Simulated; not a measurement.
# C2K2, PBE: a self-consistent calculation at fixed positions

Program: an electronic-structure code (development build), plane waves with its own PAW datasets. The cell is disordered. It was generated, and needn't be a real material.

## Input

Lengths are in Å, energies in eV and positions fractional. Keys for the starting density, mixing and convergence are left out.

```yaml
crystal:
  lattice:
    - [5.536234, -0.495404, -0.117756]
    - [-0.202467, 4.69026, -0.712963]
    - [1.153515, -0.203429, 4.972914]
  atoms:
    - { symbol: C, position: [0.348689, 0.181588, 0.891578] }
    - { symbol: C, position: [0.852728, 0.413895, 0.438756] }
    - { symbol: K, position: [0.810653, 0.953092, 0.962012] }
    - { symbol: K, position: [0.359869, 0.602242, 0.50264] }
kpoints:
  mp_grid: { grid: [4, 4, 4], shift: [0.0, 0.0, 0.5] }
magnetization:
  spin_polarized: false
scf:
  occupations: { method: fermi_dirac }
  lower_state_search: "off"
hamiltonian:
  pseudopotentials: { kind: paw }
  xc: pbe
basis:
  ecutwfc: 420
```

## Result

- Free energy: -3566.1702 eV per cell, -891.5426 eV per atom (its zero depends on the PAW datasets)
- Energy extrapolated to zero smearing: -3566.0278 eV per cell
- Valence electrons: 26
- k-points at the start of the run: 32
- Spin: not polarised

Electrons near each atom are the smooth valence density's integral over a sphere (radii in Å: C 1.06, K 1.40). The spheres may overlap, only waves up to 11 Å⁻¹ are summed, and the values aren't ionic charges.

| Atom | Electrons |
|---|---|
| C 1 | 3.04 |
| C 2 | 3.04 |
| K 3 | 7.82 |
| K 4 | 7.84 |

Long-wave Fourier components of the smooth valence density, as its integral over the cell times exp(-iG·r), in electrons:

| h k l | d, Å | Re | Im |
|---|---|---|---|
| 1 0 0 | 5.416 | -1.82 | 1.07 |
| 0 0 1 | 4.921 | -0.71 | 2.62 |
| 0 1 0 | 4.638 | -0.40 | 1.29 |
| 1 0 1 | 4.040 | 4.35 | 5.08 |
| 0 1 -1 | 3.713 | 12.8 | -5.41 |
| 1 -1 0 | 3.692 | 2.80 | 7.07 |
| 1 -1 1 | 3.424 | 6.24 | 0.34 |
| 1 1 0 | 3.375 | 3.17 | 4.83 |
| 1 0 -1 | 3.343 | 2.11 | 6.88 |
| 0 1 1 | 3.116 | 12.0 | 0.27 |
| 1 1 -1 | 2.796 | -3.44 | 6.58 |
| 1 1 1 | 2.772 | -7.51 | 4.51 |
| 2 0 0 | 2.708 | -5.33 | 11.2 |
| 1 -1 -1 | 2.635 | 4.87 | -3.50 |

This state isn't known to be the ground state.
